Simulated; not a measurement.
# Ru8Al4Nb4, PBE: a self-consistent calculation at fixed positions

Program: an electronic-structure code (development build), plane waves with its own PAW datasets. The cell is disordered. It was generated, and needn't be a real material.

## Input

Lengths are in Å, energies in eV and positions fractional. Keys for the starting density, mixing and convergence are left out.

```yaml
crystal:
  lattice:
    - [5.668661, -0.371416, -0.55626]
    - [-0.404189, 5.999069, 0.582644]
    - [0.490519, 0.36133, 7.467085]
  atoms:
    - { symbol: Ru, position: [0.401772, 0.587546, 0.647425] }
    - { symbol: Ru, position: [0.088908, 0.254246, 0.727541] }
    - { symbol: Ru, position: [0.277285, 0.063096, 0.384527] }
    - { symbol: Ru, position: [0.271646, 0.249748, 0.051585] }
    - { symbol: Ru, position: [0.350103, 0.864273, 0.116498] }
    - { symbol: Ru, position: [0.685126, 0.290895, 0.370199] }
    - { symbol: Ru, position: [0.07126, 0.526536, 0.431978] }
    - { symbol: Ru, position: [0.149554, 0.842135, 0.802593] }
    - { symbol: Al, position: [0.972472, 0.928457, 0.19044] }
    - { symbol: Al, position: [0.454298, 0.610486, 0.949292] }
    - { symbol: Al, position: [0.833361, 0.639779, 0.651406] }
    - { symbol: Al, position: [0.779709, 0.859726, 0.937996] }
    - { symbol: Nb, position: [0.637167, 0.719163, 0.356653] }
    - { symbol: Nb, position: [0.566422, 0.008349, 0.661888] }
    - { symbol: Nb, position: [0.992818, 0.547917, 0.087948] }
    - { symbol: Nb, position: [0.683878, 0.31689, 0.882331] }
kpoints:
  mp_grid: { grid: [3, 3, 3], shift: [0.0, 0.0, 0.5] }
magnetization:
  spin_polarized: false
scf:
  occupations: { method: fermi_dirac }
  lower_state_search: "off"
hamiltonian:
  pseudopotentials: { kind: paw }
  xc: pbe
basis:
  ecutwfc: 420
```

## Result

- Free energy: -67377.5540 eV per cell, -4211.0971 eV per atom (its zero depends on the PAW datasets)
- Energy extrapolated to zero smearing: -67377.2911 eV per cell
- Valence electrons: 192
- k-points at the start of the run: 14
- Spin: not polarised

Electrons near each atom are the smooth valence density's integral over a sphere (radii in Å: Ru 1.40, Al 1.40, Nb 1.40). The spheres may overlap, only waves up to 11 Å⁻¹ are summed, and the values aren't ionic charges.

| Atom | Electrons |
|---|---|
| Ru 1 | 15.64 |
| Ru 2 | 15.17 |
| Ru 3 | 15.20 |
| Ru 4 | 15.50 |
| Ru 5 | 15.72 |
| Ru 6 | 15.10 |
| Ru 7 | 15.34 |
| Ru 8 | 15.54 |
| Al 9 | 3.04 |
| Al 10 | 3.40 |
| Al 11 | 2.94 |
| Al 12 | 3.03 |
| Nb 13 | 11.61 |
| Nb 14 | 11.60 |
| Nb 15 | 11.72 |
| Nb 16 | 11.66 |

Long-wave Fourier components of the smooth valence density, as the integral over the cell of the density times exp(-iG·r), in electrons:

| h k l | d, Å | Re | Im |
|---|---|---|---|
| 0 0 1 | 7.418 | -6.62 | 2.99 |
| 0 1 0 | 5.925 | -5.67 | -6.18 |
| 1 0 0 | 5.651 | -5.72 | -32.0 |
| 0 1 1 | 4.971 | 8.74 | -0.12 |
| 1 0 -1 | 4.530 | 2.63 | -14.6 |
| 1 0 1 | 4.461 | 11.8 | -6.50 |
| 1 -1 0 | 4.401 | -24.0 | -10.8 |
| 0 1 -1 | 4.350 | 3.86 | -2.88 |
| 1 -1 -1 | 3.989 | 19.8 | -19.8 |
| 1 1 0 | 3.835 | -8.84 | -19.2 |
| 0 0 2 | 3.709 | -5.27 | 7.13 |
| 1 -1 1 | 3.610 | -14.7 | -5.51 |
| 1 1 1 | 3.520 | -5.75 | 19.5 |
| 0 1 2 | 3.356 | -0.81 | -5.76 |

This state isn't known to be the ground state.
